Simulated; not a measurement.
# H2Cl2, r2SCAN: a self-consistent calculation at fixed positions

Program: an electronic-structure code (development build), plane waves with its own PAW datasets. The cell is strained, with displaced atoms. It was generated, and needn't be a real material.

## Input

Lengths are in Å, energies in eV and positions fractional. Keys for the starting density, mixing and convergence are left out.

```yaml
crystal:
  lattice:
    - [-2.519244, -0.023948, 2.922173]
    - [-0.049266, -5.627295, 0.001443]
    - [2.626057, 0.022384, 3.01483]
  atoms:
    - { symbol: H, position: [0.917676, 0.825889, 0.055718] }
    - { symbol: H, position: [0.077246, 0.341758, 0.910843] }
    - { symbol: Cl, position: [0.742687, 0.968671, 0.223716] }
    - { symbol: Cl, position: [0.276114, 0.487425, 0.735359] }
kpoints:
  mp_grid: { grid: [5, 3, 5], shift: [0.0, 0.5, 0.0] }
magnetization:
  spin_polarized: false
scf:
  occupations: { method: fermi_dirac }
  lower_state_search: "off"
hamiltonian:
  pseudopotentials: { kind: paw }
  xc: r2scan
basis:
  ecutwfc: 500
```

## Result

- Free energy: -2201.0129 eV per cell, -550.2532 eV per atom (its zero depends on the PAW datasets)
- Energy extrapolated to zero smearing: -2201.0129 eV per cell
- Valence electrons: 16
- k-points at the start of the run: 38
- Spin: not polarised

Electrons near each atom are the smooth valence density's integral over a sphere (radii in Å: H 0.66, Cl 1.28). The spheres may overlap, only waves up to 11 Å⁻¹ are summed, and the values aren't ionic charges.

| Atom | Electrons |
|---|---|
| H 1 | 0.91 |
| H 2 | 0.77 |
| Cl 3 | 6.44 |
| Cl 4 | 6.35 |

Long-wave Fourier components of the smooth valence density, as its integral over the cell times exp(-iG·r), in electrons:

| h k l | d, Å | Re | Im |
|---|---|---|---|
| 0 1 0 | 5.627 | -0.15 | 0.72 |
| 0 0 1 | 3.957 | 1.56 | 0.16 |
| 1 0 0 | 3.819 | 0.22 | 0.07 |
| 0 1 -1 | 3.257 | -0.58 | 8.14 |
| 0 1 1 | 3.217 | 2.51 | -7.52 |
| 1 1 0 | 3.180 | -1.14 | 7.78 |
| 1 -1 0 | 3.140 | 1.93 | 7.54 |
| 1 0 1 | 2.967 | 7.67 | 0.59 |
| 0 2 0 | 2.813 | 5.60 | 2.76 |
| 1 1 1 | 2.626 | -0.32 | 1.12 |
| 1 -1 1 | 2.623 | 0.07 | 0.42 |
| 1 0 -1 | 2.571 | -4.90 | 0.99 |
| 1 1 -1 | 2.354 | -0.50 | 0.02 |
| 1 -1 -1 | 2.323 | 0.53 | 0.44 |

This state isn't known to be the ground state.
